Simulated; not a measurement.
# Sn12Pd4, a composed functional: a self-consistent calculation at fixed positions

Program: an electronic-structure code (development build), plane waves with its own PAW datasets. The cell matches entry 1536193 of the Crystallography Open Database, at 0.994 times its volume per atom.

## Input

Lengths are in Å, energies in eV and positions fractional. Keys for the starting density, mixing and convergence are left out.

```yaml
crystal:
  lattice:
    - [8.55666503, 3.22265952, 0.0]
    - [8.55666503, -3.22265952, 0.0]
    - [0.0, 0.0, -6.47526013]
  atoms:
    - { symbol: Sn, position: [0.49812, 0.83902, 0.8307] }
    - { symbol: Sn, position: [0.00188, 0.66098, 0.3307] }
    - { symbol: Sn, position: [0.83902, 0.49812, 0.1693] }
    - { symbol: Sn, position: [0.66098, 0.00188, 0.6693] }
    - { symbol: Sn, position: [0.50188, 0.16098, 0.1693] }
    - { symbol: Sn, position: [0.99812, 0.33902, 0.6693] }
    - { symbol: Sn, position: [0.16098, 0.50188, 0.8307] }
    - { symbol: Sn, position: [0.33902, 0.99812, 0.3307] }
    - { symbol: Pd, position: [0.08536, 0.08536, 0.0] }
    - { symbol: Pd, position: [0.41464, 0.41464, 0.5] }
    - { symbol: Pd, position: [0.91464, 0.91464, 0.0] }
    - { symbol: Pd, position: [0.58536, 0.58536, 0.5] }
    - { symbol: Sn, position: [0.16013, 0.83987, 0.6609] }
    - { symbol: Sn, position: [0.33987, 0.66013, 0.1609] }
    - { symbol: Sn, position: [0.83987, 0.16013, 0.3391] }
    - { symbol: Sn, position: [0.66013, 0.33987, 0.8391] }
kpoints:
  mp_grid: { grid: [3, 3, 3], shift: [0.0, 0.0, 0.0] }
magnetization:
  spin_polarized: false
scf:
  occupations: { method: fermi_dirac, width: 0.0388 }
  lower_state_search: "off"
hamiltonian:
  pseudopotentials: { kind: paw }
  xc: { exchange: r2scan, correlation: pbe }
basis:
  ecutwfc: 500
```

## Result

- Free energy: -100403.7196 eV per cell, -6275.2325 eV per atom (its zero depends on the PAW datasets)
- Energy extrapolated to zero smearing: -100403.7132 eV per cell
- Valence electrons: 240
- k-points at the start of the run: 8
- Spin: not polarised

Electrons near each atom are the smooth valence density's integral over a sphere (radii in Å: Sn 1.40, Pd 1.40). The spheres may overlap, only waves up to 11 Å⁻¹ are summed, and the values aren't ionic charges.

| Atom | Electrons |
|---|---|
| Sn 1 | 12.19 |
| Sn 2 | 12.19 |
| Sn 3 | 12.19 |
| Sn 4 | 12.19 |
| Sn 5 | 12.19 |
| Sn 6 | 12.19 |
| Sn 7 | 12.19 |
| Sn 8 | 12.19 |
| Pd 9 | 17.45 |
| Pd 10 | 17.45 |
| Pd 11 | 17.45 |
| Pd 12 | 17.45 |
| Sn 13 | 12.23 |
| Sn 14 | 12.23 |
| Sn 15 | 12.23 |
| Sn 16 | 12.23 |

Long-wave Fourier components of the smooth valence density, as its integral over the cell times exp(-iG·r), in electrons:

| h k l | d, Å | Re | Im |
|---|---|---|---|
| 1 1 0 | 8.557 | 30.3 | 0.00 |
| 0 1 1 | 4.413 | 28.6 | 0.00 |
| 0 1 -1 | 4.413 | 28.6 | 0.00 |
| 1 0 1 | 4.413 | 28.6 | 0.00 |
| 1 0 -1 | 4.413 | 28.6 | 0.00 |
| 2 2 0 | 4.278 | -27.9 | 0.00 |
| 1 2 1 | 3.566 | 4.68 | 0.00 |
| 1 2 -1 | 3.566 | 4.68 | 0.00 |
| 2 1 1 | 3.566 | 4.68 | 0.00 |
| 2 1 -1 | 3.566 | 4.68 | 0.00 |
| 0 0 2 | 3.238 | -2.07 | 0.00 |
| 1 -1 0 | 3.223 | -2.53 | 0.00 |
| 1 1 2 | 3.028 | 26.2 | 0.00 |
| 1 1 -2 | 3.028 | 26.2 | 0.00 |

This state isn't known to be the ground state.
